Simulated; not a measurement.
# Co2O4, PBEsol: a self-consistent calculation at fixed positions

Program: an electronic-structure code (development build), plane waves with its own PAW datasets. The cell is a known structure type with other elements put in, at an estimated volume. It was generated, and needn't be a real material.

## Input

Lengths are in Å, energies in eV and positions fractional. Keys for the starting density, mixing and convergence are left out.

```yaml
crystal:
  lattice:
    - [4.42183477, 0.0, 0.0]
    - [0.0, 4.42183477, 0.0]
    - [0.0, 0.0, 2.9067005]
  atoms:
    - { symbol: Co, position: [0.0, 0.0, 0.0], spin: 5.0 }
    - { symbol: Co, position: [0.5, 0.5, 0.5], spin: -5.0 }
    - { symbol: O, position: [0.304, 0.304, 0.0] }
    - { symbol: O, position: [0.696, 0.696, 0.0] }
    - { symbol: O, position: [0.804, 0.196, 0.5] }
    - { symbol: O, position: [0.196, 0.804, 0.5] }
kpoints:
  mp_grid: { grid: [4, 4, 6], shift: [0.5, 0.5, 0.5] }
magnetization:
  spin_polarized: true
scf:
  occupations: { method: fermi_dirac, width: 0.0106 }
  lower_state_search: "off"
hamiltonian:
  pseudopotentials: { kind: paw }
  xc: pbesol
basis:
  ecutwfc: 420
```

## Result

- Free energy: -12424.7979 eV per cell, -2070.7996 eV per atom (its zero depends on the PAW datasets)
- Energy extrapolated to zero smearing: -12424.7974 eV per cell
- Valence electrons: 58
- k-points at the start of the run: 18
- Spin: collinear
- Total spin moment of the cell: about -2.5 μB

Electrons near each atom are the smooth valence density's integral over a sphere (radii in Å: Co 1.39, O 0.95). The spheres may overlap, only waves up to 11 Å⁻¹ are summed, and the values aren't ionic charges. The spin moments are the program's own, from other spheres that don't overlap.

| Atom | Electrons | Spin moment, μB |
|---|---|---|
| Co 1 | 17.81 | -0.77 |
| Co 2 | 17.81 | -0.77 |
| O 3 | 5.58 | -0.20 |
| O 4 | 5.58 | -0.20 |
| O 5 | 5.58 | -0.20 |
| O 6 | 5.58 | -0.20 |

Long-wave Fourier components of the smooth valence density, as the integral over the cell of the density times exp(-iG·r), in electrons:

| h k l | d, Å | Re | Im |
|---|---|---|---|
| 1 1 0 | 3.127 | 27.1 | 0.00 |
| 1 -1 0 | 3.127 | 27.1 | 0.00 |
| 0 1 1 | 2.429 | 17.0 | 0.00 |
| 0 1 -1 | 2.429 | 17.0 | 0.00 |
| 1 0 1 | 2.429 | 17.0 | 0.00 |
| 1 0 -1 | 2.429 | 17.0 | 0.00 |
| 0 2 0 | 2.211 | 10.2 | 0.00 |
| 2 0 0 | 2.211 | 10.2 | 0.00 |
| 1 1 1 | 2.129 | -11.4 | 0.00 |
| 1 1 -1 | 2.129 | -11.4 | 0.00 |
| 1 -1 1 | 2.129 | 11.4 | 0.00 |
| 1 -1 -1 | 2.129 | 11.4 | 0.00 |
| 1 2 0 | 1.978 | 6.93 | 0.00 |
| 1 -2 0 | 1.978 | -6.93 | 0.00 |

This state isn't known to be the ground state.
